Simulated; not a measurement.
# Pr4Ge4Ni2, PBE: a self-consistent calculation at fixed positions

Program: an electronic-structure code (development build), plane waves with its own PAW datasets. The cell is a known structure type with other elements put in, then strained and with its atoms displaced. It was generated, and needn't be a real material.

## Input

Lengths are in Å, energies in eV and positions fractional. Keys for the starting density, mixing and convergence are left out.

```yaml
crystal:
  lattice:
    - [7.309394, 0.102159, -0.111251]
    - [0.102159, 7.111886, 0.091382]
    - [-0.065524, 0.053822, 4.289564]
  atoms:
    - { symbol: Pr, position: [0.165857, 0.72869, 0.486224] }
    - { symbol: Pr, position: [0.339736, 0.200322, 0.493711] }
    - { symbol: Pr, position: [0.843774, 0.310976, 0.504755] }
    - { symbol: Pr, position: [0.680358, 0.802636, 0.480448] }
    - { symbol: Ge, position: [0.397, 0.894223, 0.977331] }
    - { symbol: Ge, position: [0.091914, 0.397508, 0.119705] }
    - { symbol: Ge, position: [0.584919, 0.113441, 0.002604] }
    - { symbol: Ge, position: [0.900997, 0.630084, 0.04281] }
    - { symbol: Ni, position: [0.005938, 0.026149, 0.989529] }
    - { symbol: Ni, position: [0.503708, 0.469825, 0.977656] }
kpoints:
  mp_grid: { grid: [3, 3, 4], shift: [0.5, 0.5, 0.5] }
magnetization:
  spin_polarized: true
scf:
  occupations: { method: fermi_dirac }
hamiltonian:
  pseudopotentials: { kind: paw }
  xc: pbe
basis:
  ecutwfc: 420
```

## Result

- Free energy: -56599.6550 eV per cell, -5659.9655 eV per atom (its zero depends on the PAW datasets)
- Energy extrapolated to zero smearing: -56599.2128 eV per cell
- Valence electrons: 144
- k-points at the start of the run: 18
- Spin: collinear
- Total spin moment of the cell: about 8.7 μB

Electrons near each atom are the smooth valence density's integral over a sphere (radii in Å: Pr 1.40, Ge 1.40, Ni 1.38). The spheres may overlap, only waves up to 11 Å⁻¹ are summed, and the values aren't ionic charges. The spin moments are the program's own, from other spheres that don't overlap.

| Atom | Electrons | Spin moment, μB |
|---|---|---|
| Pr 1 | 10.50 | 2.03 |
| Pr 2 | 10.56 | 1.93 |
| Pr 3 | 10.54 | 1.96 |
| Pr 4 | 10.51 | 2.03 |
| Ge 5 | 13.38 | -0.01 |
| Ge 6 | 13.47 | -0.01 |
| Ge 7 | 13.45 | -0.01 |
| Ge 8 | 13.40 | -0.01 |
| Ni 9 | 17.23 | -0.10 |
| Ni 10 | 17.24 | -0.10 |

Long-wave Fourier components of the smooth valence density, as its integral over the cell times exp(-iG·r), in electrons:

| h k l | d, Å | Re | Im |
|---|---|---|---|
| 1 0 0 | 7.304 | 1.00 | -0.68 |
| 0 1 0 | 7.108 | 2.23 | -4.19 |
| 1 1 0 | 5.169 | -4.94 | 0.12 |
| 1 -1 0 | 5.022 | -2.90 | -6.32 |
| 0 0 1 | 4.287 | 40.1 | -8.16 |
| 1 0 -1 | 3.748 | -1.93 | 10.9 |
| 0 1 1 | 3.714 | 0.97 | 4.41 |
| 2 0 0 | 3.652 | 31.6 | 0.90 |
| 1 0 1 | 3.648 | -4.91 | -9.96 |
| 0 1 -1 | 3.629 | 3.92 | -10.6 |
| 0 2 0 | 3.554 | 11.0 | 3.29 |
| 1 -1 -1 | 3.326 | 3.09 | -7.93 |
| 1 1 -1 | 3.305 | 6.82 | -11.7 |
| 1 1 1 | 3.295 | 10.8 | 14.2 |

This state isn't known to be the ground state. An open f shell has many self-consistent states, and a run often ends in a higher one.
